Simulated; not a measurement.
# Zn2Si2P8Ag4, r2SCAN: a self-consistent calculation at fixed positions

Program: an electronic-structure code (development build), plane waves with its own PAW datasets. The cell is a known structure type with other elements put in, at an estimated volume. It was generated, and needn't be a real material.

## Input

Lengths are in Å, energies in eV and positions fractional. Keys for the starting density, mixing and convergence are left out.

```yaml
crystal:
  lattice:
    - [7.766108, 0.0, 0.0]
    - [0.0, 6.121718, 0.0]
    - [0.046141, 0.0, 6.036007]
  atoms:
    - { symbol: Zn, position: [0.0, 0.192, 0.001] }
    - { symbol: Zn, position: [0.5, 0.808, 0.501] }
    - { symbol: Si, position: [0.252, 0.698, 0.022] }
    - { symbol: Si, position: [0.752, 0.302, 0.522] }
    - { symbol: P, position: [0.712, 0.587, 0.429] }
    - { symbol: P, position: [0.212, 0.413, 0.929] }
    - { symbol: Ag, position: [0.5, 0.198, 0.001] }
    - { symbol: Ag, position: [0.0, 0.802, 0.501] }
    - { symbol: P, position: [0.299, 0.705, 0.303] }
    - { symbol: P, position: [0.799, 0.295, 0.803] }
    - { symbol: Ag, position: [0.75, 0.7, 0.0] }
    - { symbol: Ag, position: [0.25, 0.3, 0.5] }
    - { symbol: P, position: [0.95, 0.212, 0.352] }
    - { symbol: P, position: [0.45, 0.788, 0.852] }
    - { symbol: P, position: [0.566, 0.15, 0.44] }
    - { symbol: P, position: [0.066, 0.85, 0.94] }
kpoints:
  mp_grid: { grid: [3, 3, 3], shift: [0.5, 0.5, 0.5] }
magnetization:
  spin_polarized: false
scf:
  occupations: { method: gaussian, width: 0.109 }
  lower_state_search: "off"
hamiltonian:
  pseudopotentials: { kind: paw }
  xc: r2scan
basis:
  ecutwfc: 500
```

## Result

- Free energy: -44398.0203 eV per cell, -2774.8763 eV per atom (its zero depends on the PAW datasets)
- Energy extrapolated to zero smearing: -44397.9974 eV per cell
- Valence electrons: 148
- k-points at the start of the run: 10
- Spin: not polarised

Electrons near each atom are the smooth valence density's integral over a sphere (radii in Å: Zn 1.40, Si 1.40, P 1.39, Ag 1.40). The spheres may overlap, only waves up to 11 Å⁻¹ are summed, and the values aren't ionic charges.

| Atom | Electrons |
|---|---|
| Zn 1 | 12.28 |
| Zn 2 | 12.28 |
| Si 3 | 6.18 |
| Si 4 | 6.18 |
| P 5 | 5.00 |
| P 6 | 5.00 |
| Ag 7 | 17.98 |
| Ag 8 | 17.98 |
| P 9 | 5.25 |
| P 10 | 5.25 |
| Ag 11 | 17.99 |
| Ag 12 | 17.99 |
| P 13 | 4.95 |
| P 14 | 4.95 |
| P 15 | 5.08 |
| P 16 | 5.08 |

Long-wave Fourier components of the smooth valence density, as its integral over the cell times exp(-iG·r), in electrons:

| h k l | d, Å | Re | Im |
|---|---|---|---|
| 0 1 0 | 6.122 | 3.76 | 0.00 |
| 1 1 0 | 4.808 | -18.6 | 7.10 |
| 1 -1 0 | 4.808 | 18.6 | -7.10 |
| 1 0 1 | 4.784 | -8.84 | 19.2 |
| 1 0 -1 | 4.748 | -6.27 | 19.5 |
| 0 1 1 | 4.298 | 0.66 | -10.7 |
| 0 1 -1 | 4.298 | -0.66 | -10.7 |
| 2 0 0 | 3.883 | 13.9 | -0.08 |
| 1 1 1 | 3.769 | -1.35 | -6.45 |
| 1 -1 1 | 3.769 | -1.35 | -6.45 |
| 1 1 -1 | 3.752 | -2.17 | -4.94 |
| 1 -1 -1 | 3.752 | -2.17 | -4.94 |
| 2 1 0 | 3.279 | 30.8 | -0.33 |
| 2 -1 0 | 3.279 | 30.8 | -0.33 |

This state isn't known to be the ground state.
